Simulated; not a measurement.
# Mo2Al2B2, r2SCAN: a self-consistent calculation at fixed positions

Program: an electronic-structure code (development build), plane waves with its own PAW datasets. The cell matches entry 1528606 of the Crystallography Open Database, at 1.002 times its volume per atom.

## Input

Lengths are in Å, energies in eV and positions fractional. Keys for the starting density, mixing and convergence are left out.

```yaml
crystal:
  lattice:
    - [3.214213, 0.0, 0.0]
    - [1.607107, -6.997318, 0.0]
    - [0.0, 0.0, -3.104138]
  atoms:
    - { symbol: Mo, position: [0.0891, 0.8218, 0.75] }
    - { symbol: Mo, position: [0.9109, 0.1782, 0.25] }
    - { symbol: Al, position: [0.304, 0.392, 0.75] }
    - { symbol: Al, position: [0.696, 0.608, 0.25] }
    - { symbol: B, position: [0.465, 0.07, 0.75] }
    - { symbol: B, position: [0.535, 0.93, 0.25] }
kpoints:
  mp_grid: { grid: [6, 3, 6], shift: [0.5, 0.0, 0.5] }
magnetization:
  spin_polarized: false
scf:
  occupations: { method: fermi_dirac }
  lower_state_search: "off"
hamiltonian:
  pseudopotentials: { kind: paw }
  xc: r2scan
basis:
  ecutwfc: 500
```

## Result

- Free energy: -11332.0041 eV per cell, -1888.6674 eV per atom (its zero depends on the PAW datasets)
- Energy extrapolated to zero smearing: -11331.9816 eV per cell
- Valence electrons: 40
- k-points at the start of the run: 27
- Spin: not polarised

Electrons near each atom are the smooth valence density's integral over a sphere (radii in Å: Mo 1.40, Al 1.40, B 1.15). The spheres may overlap, only waves up to 11 Å⁻¹ are summed, and the values aren't ionic charges.

| Atom | Electrons |
|---|---|
| Mo 1 | 13.00 |
| Mo 2 | 13.00 |
| Al 3 | 2.52 |
| Al 4 | 2.52 |
| B 5 | 3.27 |
| B 6 | 3.27 |

Long-wave Fourier components of the smooth valence density, as its integral over the cell times exp(-iG·r), in electrons:

| h k l | d, Å | Re | Im |
|---|---|---|---|
| 0 1 0 | 6.997 | 12.0 | 0.00 |
| 0 2 0 | 3.499 | -8.59 | 0.00 |
| 1 1 0 | 3.133 | 10.4 | 0.00 |
| 1 0 0 | 3.133 | 10.4 | 0.00 |
| 0 1 1 | 2.837 | -11.5 | 0.00 |
| 0 1 -1 | 2.837 | 11.5 | 0.00 |
| 1 2 0 | 2.647 | -2.80 | 0.00 |
| 1 -1 0 | 2.647 | -2.80 | 0.00 |
| 0 3 0 | 2.332 | -10.3 | 0.00 |
| 0 2 1 | 2.322 | -7.42 | 0.00 |
| 0 2 -1 | 2.322 | 7.42 | 0.00 |
| 1 1 1 | 2.205 | -5.66 | 0.00 |
| 1 1 -1 | 2.205 | 5.66 | 0.00 |
| 1 0 1 | 2.205 | 5.66 | 0.00 |

This state isn't known to be the ground state.
